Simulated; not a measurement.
# Pr4Pb2Zn10, a composed functional: a self-consistent calculation at fixed positions

Program: an electronic-structure code (development build), plane waves with its own PAW datasets. The cell is strained, with displaced atoms. It was generated, and needn't be a real material.

## Input

Lengths are in Å, energies in eV and positions fractional. Keys for the starting density, mixing and convergence are left out.

```yaml
crystal:
  lattice:
    - [4.482555, 0.06798, 0.002763]
    - [2.114626, -8.170447, 0.198873]
    - [-0.005648, 0.21668, -9.204996]
  atoms:
    - { symbol: Pr, position: [0.805225, 0.40324, 0.743156] }
    - { symbol: Pr, position: [0.195402, 0.60462, 0.246288] }
    - { symbol: Pr, position: [0.009487, 0.998293, 0.998936] }
    - { symbol: Pr, position: [0.99451, 0.004392, 0.506199] }
    - { symbol: Pb, position: [0.444785, 0.105692, 0.751158] }
    - { symbol: Pb, position: [0.557432, 0.896766, 0.25282] }
    - { symbol: Zn, position: [0.184735, 0.631995, 0.89225] }
    - { symbol: Zn, position: [0.824529, 0.366465, 0.392999] }
    - { symbol: Zn, position: [0.824627, 0.367106, 0.109642] }
    - { symbol: Zn, position: [0.184733, 0.633921, 0.621857] }
    - { symbol: Zn, position: [0.342642, 0.318135, 0.977383] }
    - { symbol: Zn, position: [0.660325, 0.681471, 0.483217] }
    - { symbol: Zn, position: [0.656703, 0.679481, 0.010839] }
    - { symbol: Zn, position: [0.344854, 0.311613, 0.515366] }
    - { symbol: Zn, position: [0.604661, 0.781782, 0.744444] }
    - { symbol: Zn, position: [0.385321, 0.217305, 0.252498] }
kpoints:
  mp_grid: { grid: [4, 3, 2], shift: [0.5, 0.5, 0.0] }
magnetization:
  spin_polarized: false
scf:
  occupations: { method: methfessel_paxton, width: 0.124 }
  lower_state_search: "off"
hamiltonian:
  pseudopotentials: { kind: paw }
  xc: { exchange: pbe, correlation: pbe }
basis:
  ecutwfc: 420
```

## Result

- Free energy: -84743.2901 eV per cell, -5296.4556 eV per atom (its zero depends on the PAW datasets)
- Energy extrapolated to zero smearing: -84743.2927 eV per cell
- Valence electrons: 200
- k-points at the start of the run: 12
- Spin: not polarised

Electrons near each atom are the smooth valence density's integral over a sphere (radii in Å: Pr 1.40, Pb 1.40, Zn 1.40). The spheres may overlap, only waves up to 11 Å⁻¹ are summed, and the values aren't ionic charges.

| Atom | Electrons |
|---|---|
| Pr 1 | 10.45 |
| Pr 2 | 10.42 |
| Pr 3 | 10.35 |
| Pr 4 | 10.38 |
| Pb 5 | 12.28 |
| Pb 6 | 12.25 |
| Zn 7 | 11.40 |
| Zn 8 | 11.35 |
| Zn 9 | 11.32 |
| Zn 10 | 11.36 |
| Zn 11 | 11.37 |
| Zn 12 | 11.37 |
| Zn 13 | 11.39 |
| Zn 14 | 11.40 |
| Zn 15 | 11.31 |
| Zn 16 | 11.26 |

Long-wave Fourier components of the smooth valence density, as its integral over the cell times exp(-iG·r), in electrons:

| h k l | d, Å | Re | Im |
|---|---|---|---|
| 0 0 1 | 9.197 | -0.41 | 1.97 |
| 0 1 0 | 8.195 | -19.9 | -0.18 |
| 0 1 -1 | 6.268 | 10.3 | 1.85 |
| 0 1 1 | 5.979 | -12.4 | 0.43 |
| 0 0 2 | 4.598 | 5.25 | -0.26 |
| 1 0 0 | 4.356 | -17.0 | -0.91 |
| 1 1 0 | 4.289 | -19.4 | -1.33 |
| 0 2 0 | 4.097 | -22.2 | -1.47 |
| 0 1 -2 | 4.094 | -11.8 | -1.60 |
| 1 0 1 | 3.953 | 6.27 | -2.96 |
| 0 1 2 | 3.931 | -10.1 | -1.39 |
| 1 0 -1 | 3.921 | -5.24 | -1.31 |
| 1 1 -1 | 3.909 | 6.20 | -0.20 |
| 1 1 1 | 3.865 | -4.20 | 1.76 |

This state isn't known to be the ground state.
